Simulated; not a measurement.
# Mn2C4Ba2, PBE: a self-consistent calculation at fixed positions

Program: an electronic-structure code (development build), plane waves with its own PAW datasets. The cell is a known structure type with other elements put in, then strained and with its atoms displaced. It was generated, and needn't be a real material.

## Input

Lengths are in Å, energies in eV and positions fractional. Keys for the starting density, mixing and convergence are left out.

```yaml
crystal:
  lattice:
    - [-0.016466, 3.81798, 0.017907]
    - [3.876399, -0.016466, 0.000537]
    - [1.928525, 1.85265, -10.365199]
  atoms:
    - { symbol: Mn, position: [0.703518, 0.30098, 0.49551] }
    - { symbol: Mn, position: [0.274006, 0.749833, 0.483911] }
    - { symbol: C, position: [0.512908, 0.039304, 0.997061] }
    - { symbol: C, position: [0.995106, 0.53491, 0.00798] }
    - { symbol: C, position: [0.309913, 0.318932, 0.370816] }
    - { symbol: C, position: [0.645959, 0.709906, 0.631234] }
    - { symbol: Ba, position: [0.126023, 0.134595, 0.776617] }
    - { symbol: Ba, position: [0.875016, 0.878251, 0.221989] }
kpoints:
  mp_grid: { grid: [5, 5, 2], shift: [0.5, 0.5, 0.5] }
magnetization:
  spin_polarized: false
scf:
  occupations: { method: fermi_dirac }
  lower_state_search: "off"
hamiltonian:
  pseudopotentials: { kind: paw }
  xc: pbe
basis:
  ecutwfc: 420
```

## Result

- Free energy: -20687.5980 eV per cell, -2585.9498 eV per atom (its zero depends on the PAW datasets)
- Energy extrapolated to zero smearing: -20687.3893 eV per cell
- Valence electrons: 66
- k-points at the start of the run: 25
- Spin: not polarised

Electrons near each atom are the smooth valence density's integral over a sphere (radii in Å: Mn 1.40, C 1.06, Ba 1.40). The spheres may overlap, only waves up to 11 Å⁻¹ are summed, and the values aren't ionic charges.

| Atom | Electrons |
|---|---|
| Mn 1 | 14.42 |
| Mn 2 | 14.43 |
| C 3 | 3.08 |
| C 4 | 3.07 |
| C 5 | 3.44 |
| C 6 | 3.34 |
| Ba 7 | 7.40 |
| Ba 8 | 7.42 |

Long-wave Fourier components of the smooth valence density, as its integral over the cell times exp(-iG·r), in electrons:

| h k l | d, Å | Re | Im |
|---|---|---|---|
| 0 0 1 | 10.374 | -23.3 | -1.94 |
| 0 0 2 | 5.187 | 19.5 | 3.03 |
| 0 1 0 | 3.811 | 1.12 | 0.43 |
| 0 1 1 | 3.810 | 10.2 | -0.37 |
| 1 0 0 | 3.761 | -1.14 | -0.45 |
| 1 0 1 | 3.748 | 10.5 | 0.46 |
| 0 0 3 | 3.458 | -16.7 | -4.69 |
| 0 1 -1 | 3.382 | 2.53 | -1.06 |
| 0 1 2 | 3.381 | -3.49 | 0.02 |
| 1 0 -1 | 3.356 | 5.93 | 1.30 |
| 1 0 2 | 3.329 | -2.10 | -0.17 |
| 0 1 -2 | 2.833 | -11.2 | 0.76 |
| 0 1 3 | 2.832 | -4.08 | 1.12 |
| 1 0 -2 | 2.823 | -14.8 | 0.40 |

This state isn't known to be the ground state.
